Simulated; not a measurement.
# K8Os4O8Cl16, PBEsol: a self-consistent calculation at fixed positions

Program: an electronic-structure code (development build), plane waves with its own PAW datasets. The cell is a slab in vacuum. It was generated, and needn't be a real material.

## Input

Lengths are in Å, energies in eV and positions fractional. Keys for the starting density, mixing and convergence are left out.

```yaml
crystal:
  lattice:
    - [6.392658, 0.0, 0.0]
    - [-0.834187, -6.485797, 0.0]
    - [0.0, 0.0, 35.10604546]
  atoms:
    - { symbol: K, position: [0.89633, 0.616426, 0.24286425] }
    - { symbol: K, position: [0.40153, 0.117929, 0.38861909] }
    - { symbol: K, position: [0.909275, 0.580913, 0.53924] }
    - { symbol: K, position: [0.409399, 0.06349, 0.68150918] }
    - { symbol: K, position: [0.402376, 0.111287, 0.24570552] }
    - { symbol: K, position: [0.885986, 0.588872, 0.39171007] }
    - { symbol: K, position: [0.390599, 0.091137, 0.533983] }
    - { symbol: K, position: [0.91764, 0.590597, 0.67916453] }
    - { symbol: Os, position: [0.388014, 0.612012, 0.3168476] }
    - { symbol: Os, position: [0.890388, 0.088318, 0.46206186] }
    - { symbol: Os, position: [0.402268, 0.613677, 0.60677858] }
    - { symbol: Os, position: [0.919895, 0.060588, 0.75617338] }
    - { symbol: O, position: [0.582233, 0.803614, 0.31655487] }
    - { symbol: O, position: [0.087801, 0.276865, 0.46364242] }
    - { symbol: O, position: [0.611817, 0.806511, 0.61055322] }
    - { symbol: O, position: [0.128752, 0.253589, 0.75787646] }
    - { symbol: O, position: [0.199505, 0.42091, 0.32085418] }
    - { symbol: O, position: [0.692832, 0.897009, 0.46427745] }
    - { symbol: O, position: [0.20835, 0.370162, 0.60748936] }
    - { symbol: O, position: [0.727528, 0.878587, 0.7525409] }
    - { symbol: Cl, position: [0.889268, 0.120241, 0.24212354] }
    - { symbol: Cl, position: [0.409858, 0.606075, 0.38430294] }
    - { symbol: Cl, position: [0.930598, 0.085138, 0.52874937] }
    - { symbol: Cl, position: [0.424475, 0.560763, 0.67902892] }
    - { symbol: Cl, position: [0.15696, 0.836664, 0.31721421] }
    - { symbol: Cl, position: [0.661702, 0.356241, 0.46122201] }
    - { symbol: Cl, position: [0.186986, 0.832062, 0.61296054] }
    - { symbol: Cl, position: [0.669946, 0.307305, 0.75278032] }
    - { symbol: Cl, position: [0.374378, 0.606961, 0.25040792] }
    - { symbol: Cl, position: [0.892217, 0.097171, 0.39214496] }
    - { symbol: Cl, position: [0.402727, 0.593049, 0.53495939] }
    - { symbol: Cl, position: [0.919831, 0.06928, 0.68414937] }
    - { symbol: Cl, position: [0.610405, 0.375096, 0.31544754] }
    - { symbol: Cl, position: [0.139868, 0.848482, 0.46123417] }
    - { symbol: Cl, position: [0.653788, 0.344034, 0.60917467] }
    - { symbol: Cl, position: [0.18474, 0.833678, 0.75075271] }
kpoints:
  mp_grid: { grid: [3, 3, 1], shift: [0.5, 0.5, 0.0] }
magnetization:
  spin_polarized: false
scf:
  occupations: { method: fermi_dirac, width: 0.0307 }
  lower_state_search: "off"
hamiltonian:
  pseudopotentials: { kind: paw }
  xc: pbesol
efield:
  axis: 3
  dipole_correction: true
basis:
  ecutwfc: 420
```

## Result

- Free energy: -78611.4336 eV per cell, -2183.6509 eV per atom (its zero depends on the PAW datasets)
- Energy extrapolated to zero smearing: -78611.4327 eV per cell
- Valence electrons: 296
- k-points at the start of the run: 5
- Spin: not polarised

Electrons near each atom are the smooth valence density's integral over a sphere (radii in Å: K 1.40, Os 1.40, O 0.95, Cl 1.28). The spheres may overlap, only waves up to 11 Å⁻¹ are summed, and the values aren't ionic charges.

| Atom | Electrons |
|---|---|
| K 1 | 7.80 |
| K 2 | 7.81 |
| K 3 | 7.80 |
| K 4 | 7.82 |
| K 5 | 7.80 |
| K 6 | 7.81 |
| K 7 | 7.81 |
| K 8 | 7.81 |
| Os 9 | 16.98 |
| Os 10 | 16.50 |
| Os 11 | 15.62 |
| Os 12 | 16.27 |
| O 13 | 5.82 |
| O 14 | 5.81 |
| O 15 | 5.66 |
| O 16 | 5.67 |
| O 17 | 5.86 |
| O 18 | 5.78 |
| O 19 | 5.49 |
| O 20 | 5.87 |
| Cl 21 | 6.17 |
| Cl 22 | 6.26 |
| Cl 23 | 6.27 |
| Cl 24 | 6.15 |
| Cl 25 | 6.37 |
| Cl 26 | 6.22 |
| Cl 27 | 6.44 |
| Cl 28 | 6.19 |
| Cl 29 | 6.29 |
| Cl 30 | 6.21 |
| Cl 31 | 6.16 |
| Cl 32 | 6.10 |
| Cl 33 | 6.36 |
| Cl 34 | 6.23 |
| Cl 35 | 6.19 |
| Cl 36 | 6.21 |

Long-wave Fourier components of the smooth valence density, as its integral over the cell times exp(-iG·r), in electrons:

| h k l | d, Å | Re | Im |
|---|---|---|---|
| 0 0 1 | 35.106 | -157 | 3.78 |
| 0 0 2 | 17.553 | -41.1 | 3.60 |
| 0 0 3 | 11.702 | 40.7 | -4.51 |
| 0 0 4 | 8.777 | 37.2 | -6.73 |
| 0 0 5 | 7.021 | -10.8 | 1.78 |
| 0 1 0 | 6.486 | 4.71 | 5.69 |
| 0 1 1 | 6.378 | 10.7 | 15.8 |
| 0 1 -1 | 6.378 | -5.42 | -24.1 |
| 1 0 0 | 6.340 | -0.81 | -4.36 |
| 1 0 1 | 6.239 | -4.50 | 19.2 |
| 1 0 -1 | 6.239 | 13.5 | -12.7 |
| 0 1 2 | 6.084 | 9.84 | 0.80 |
| 0 1 -2 | 6.084 | -5.44 | -16.7 |
| 1 0 2 | 5.963 | -1.37 | 16.8 |

This state isn't known to be the ground state.
